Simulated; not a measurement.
# Be4Na4Mo4, LDA: a self-consistent calculation at fixed positions

Program: an electronic-structure code (development build), plane waves with its own PAW datasets. The cell is a known structure type with other elements put in, at an estimated volume. It was generated, and needn't be a real material.

## Input

Lengths are in Å, energies in eV and positions fractional. Keys for the starting density, mixing and convergence are left out.

```yaml
crystal:
  lattice:
    - [5.271798, 0.0, 0.0]
    - [0.0, 5.52726, 0.0]
    - [1.413806, 0.0, 5.530302]
  atoms:
    - { symbol: Be, position: [0.68802, 0.39152, 0.392] }
    - { symbol: Be, position: [0.81198, 0.89152, 0.108] }
    - { symbol: Be, position: [0.31198, 0.60848, 0.608] }
    - { symbol: Be, position: [0.18802, 0.10848, 0.892] }
    - { symbol: Na, position: [0.23485, 0.54156, 0.08928] }
    - { symbol: Na, position: [0.26515, 0.04156, 0.41072] }
    - { symbol: Na, position: [0.76515, 0.45844, 0.91072] }
    - { symbol: Na, position: [0.73485, 0.95844, 0.58928] }
    - { symbol: Mo, position: [0.95138, 0.19521, 0.1993] }
    - { symbol: Mo, position: [0.54862, 0.69521, 0.3007] }
    - { symbol: Mo, position: [0.04862, 0.80479, 0.8007] }
    - { symbol: Mo, position: [0.45138, 0.30479, 0.6993] }
kpoints:
  mp_grid: { grid: [4, 3, 3], shift: [0.0, 0.0, 0.0] }
magnetization:
  spin_polarized: false
scf:
  occupations: { method: fermi_dirac }
  lower_state_search: "off"
hamiltonian:
  pseudopotentials: { kind: paw }
  xc: lda
basis:
  ecutwfc: 420
```

## Result

- Free energy: -25560.3243 eV per cell, -2130.0270 eV per atom (its zero depends on the PAW datasets)
- Energy extrapolated to zero smearing: -25560.1034 eV per cell
- Valence electrons: 100
- k-points at the start of the run: 14
- Spin: not polarised

Electrons near each atom are the smooth valence density's integral over a sphere (radii in Å: Be 1.31, Na 1.40, Mo 1.40). The spheres may overlap, only waves up to 11 Å⁻¹ are summed, and the values aren't ionic charges.

| Atom | Electrons |
|---|---|
| Be 1 | 4.05 |
| Be 2 | 4.05 |
| Be 3 | 4.05 |
| Be 4 | 4.05 |
| Na 5 | 9.01 |
| Na 6 | 9.01 |
| Na 7 | 9.01 |
| Na 8 | 9.01 |
| Mo 9 | 13.28 |
| Mo 10 | 13.28 |
| Mo 11 | 13.28 |
| Mo 12 | 13.28 |

Long-wave Fourier components of the smooth valence density, as its integral over the cell times exp(-iG·r), in electrons:

| h k l | d, Å | Re | Im |
|---|---|---|---|
| 1 0 1 | 4.324 | 15.3 | 0.00 |
| 0 1 1 | 3.909 | -17.1 | 0.00 |
| 0 1 -1 | 3.909 | -17.1 | 0.00 |
| 1 1 0 | 3.751 | 10.8 | 0.00 |
| 1 -1 0 | 3.751 | 10.8 | 0.00 |
| 1 1 1 | 3.405 | -21.4 | 0.00 |
| 1 -1 1 | 3.405 | 21.4 | 0.00 |
| 1 0 -1 | 3.360 | 16.3 | 0.00 |
| 1 1 -1 | 2.871 | 31.4 | 0.00 |
| 1 -1 -1 | 2.871 | -31.4 | 0.00 |
| 0 0 2 | 2.765 | -11.1 | 0.00 |
| 0 2 0 | 2.764 | 0.69 | 0.00 |
| 2 0 0 | 2.554 | -4.29 | 0.00 |
| 0 1 2 | 2.473 | -7.38 | 0.00 |

This state isn't known to be the ground state.
